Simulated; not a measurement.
# AsRh2La2, PBE: a self-consistent calculation at fixed positions

Program: an electronic-structure code (development build), plane waves with its own PAW datasets. The cell is a crystal's, with a point defect. It was generated, and needn't be a real material.

## Input

Lengths are in Å, energies in eV and positions fractional. Keys for the starting density, mixing and convergence are left out.

```yaml
crystal:
  lattice:
    - [0.002047, 4.261821, -0.000614]
    - [4.26087, 0.002047, -0.000484]
    - [2.132322, 2.133031, -7.611008]
  atoms:
    - { symbol: As, position: [0.011401, 0.015203, 0.007659] }
    - { symbol: Rh, position: [0.180384, 0.163562, 0.673459] }
    - { symbol: Rh, position: [0.911198, 0.401263, 0.16566] }
    - { symbol: La, position: [0.575509, 0.588675, 0.831491] }
    - { symbol: La, position: [0.340772, 0.819559, 0.343314] }
kpoints:
  mp_grid: { grid: [5, 5, 3], shift: [0.5, 0.5, 0.0] }
magnetization:
  spin_polarized: false
scf:
  occupations: { method: fermi_dirac }
  lower_state_search: "off"
hamiltonian:
  pseudopotentials: { kind: paw }
  xc: pbe
basis:
  ecutwfc: 420
```

## Result

- Free energy: -30165.2451 eV per cell, -6033.0490 eV per atom (its zero depends on the PAW datasets)
- Energy extrapolated to zero smearing: -30165.1645 eV per cell
- Valence electrons: 71
- k-points at the start of the run: 38
- Spin: not polarised

Electrons near each atom are the smooth valence density's integral over a sphere (radii in Å: As 1.40, Rh 1.40, La 1.40). The spheres may overlap, only waves up to 11 Å⁻¹ are summed, and the values aren't ionic charges.

| Atom | Electrons |
|---|---|
| As 1 | 14.31 |
| Rh 2 | 16.10 |
| Rh 3 | 16.26 |
| La 4 | 8.15 |
| La 5 | 8.12 |

Long-wave Fourier components of the smooth valence density, as its integral over the cell times exp(-iG·r), in electrons:

| h k l | d, Å | Re | Im |
|---|---|---|---|
| 0 0 1 | 7.611 | 14.1 | 0.07 |
| 1 0 1 | 4.104 | 24.0 | 5.13 |
| 1 0 0 | 4.104 | 19.9 | -8.17 |
| 0 1 1 | 4.103 | 4.40 | 6.99 |
| 0 1 0 | 4.103 | 5.36 | -11.6 |
| 0 0 2 | 3.805 | -7.12 | -12.7 |
| 1 0 2 | 3.264 | 4.48 | -16.5 |
| 0 1 2 | 3.263 | -6.95 | 5.70 |
| 1 0 -1 | 3.263 | 3.14 | 16.3 |
| 0 1 -1 | 3.263 | -4.14 | -8.67 |
| 1 1 1 | 3.015 | 9.75 | -4.63 |
| 1 -1 0 | 3.012 | 9.92 | 0.67 |
| 1 1 2 | 2.803 | 3.06 | 20.8 |
| 1 1 0 | 2.802 | 3.77 | -25.3 |

This state isn't known to be the ground state.
